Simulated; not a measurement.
# Mg2Ge2O6Fe, PBE: a self-consistent calculation at fixed positions

Program: an electronic-structure code (development build), plane waves with its own PAW datasets. The cell is a crystal's, with a point defect. It was generated, and needn't be a real material.

## Input

Lengths are in Å, energies in eV and positions fractional. Keys for the starting density, mixing and convergence are left out.

```yaml
crystal:
  lattice:
    - [2.567529, 4.397456, -0.003376]
    - [-2.522893, 4.371685, -0.035736]
    - [-2.507748, 1.427684, 4.748959]
  atoms:
    - { symbol: Mg, position: [0.365189, 0.286077, 0.075737] }
    - { symbol: Mg, position: [0.633162, 0.747095, 0.918406] }
    - { symbol: Ge, position: [0.152285, 0.683243, 0.47666] }
    - { symbol: Ge, position: [0.844727, 0.311998, 0.559159] }
    - { symbol: O, position: [0.558408, 0.194988, 0.743427] }
    - { symbol: O, position: [0.195292, 0.872397, 0.715101] }
    - { symbol: O, position: [0.945313, 0.478247, 0.746013] }
    - { symbol: O, position: [0.456636, 0.753249, 0.286232] }
    - { symbol: O, position: [0.773467, 0.168513, 0.281838] }
    - { symbol: O, position: [0.041728, 0.52473, 0.26311] }
    - { symbol: Fe, position: [0.09261, 0.934687, 0.953264] }
kpoints:
  mp_grid: { grid: [4, 5, 4], shift: [0.0, 0.0, 0.0] }
magnetization:
  spin_polarized: false
scf:
  occupations: { method: fermi_dirac }
  lower_state_search: "off"
hamiltonian:
  pseudopotentials: { kind: paw }
  xc: pbe
total_charge: -1
basis:
  ecutwfc: 420
```

## Result

- Free energy: -20304.1638 eV per cell, -1845.8331 eV per atom (its zero depends on the PAW datasets)
- Energy extrapolated to zero smearing: -20304.0494 eV per cell
- Valence electrons: 101
- k-points at the start of the run: 42
- Spin: not polarised

Electrons near each atom are the smooth valence density's integral over a sphere (radii in Å: Mg 1.40, Ge 1.40, O 0.95, Fe 1.40). The spheres may overlap, only waves up to 11 Å⁻¹ are summed, and the values aren't ionic charges.

| Atom | Electrons |
|---|---|
| Mg 1 | 9.47 |
| Mg 2 | 9.85 |
| Ge 3 | 14.00 |
| Ge 4 | 15.06 |
| O 5 | 5.83 |
| O 6 | 6.18 |
| O 7 | 5.86 |
| O 8 | 5.80 |
| O 9 | 5.76 |
| O 10 | 5.79 |
| Fe 11 | 18.10 |

Long-wave Fourier components of the smooth valence density, as its integral over the cell times exp(-iG·r), in electrons:

| h k l | d, Å | Re | Im |
|---|---|---|---|
| 0 0 1 | 4.771 | 1.47 | 6.98 |
| 1 0 0 | 4.232 | 15.7 | -6.14 |
| 1 1 0 | 4.203 | 16.2 | -1.29 |
| 0 1 1 | 4.173 | 17.1 | 9.93 |
| 0 1 0 | 3.763 | -0.59 | 4.77 |
| 1 0 -1 | 3.751 | -5.68 | -11.2 |
| 1 1 1 | 3.724 | -0.35 | 2.11 |
| 1 0 1 | 2.791 | -13.1 | -0.93 |
| 1 1 -1 | 2.784 | -16.2 | -3.64 |
| 0 1 2 | 2.751 | -17.8 | 13.2 |
| 2 1 0 | 2.546 | 27.6 | -8.57 |
| 1 -1 -1 | 2.545 | 21.1 | -7.36 |
| 1 2 1 | 2.523 | 27.5 | 2.18 |
| 0 1 -1 | 2.414 | 13.9 | -1.80 |

This state isn't known to be the ground state.
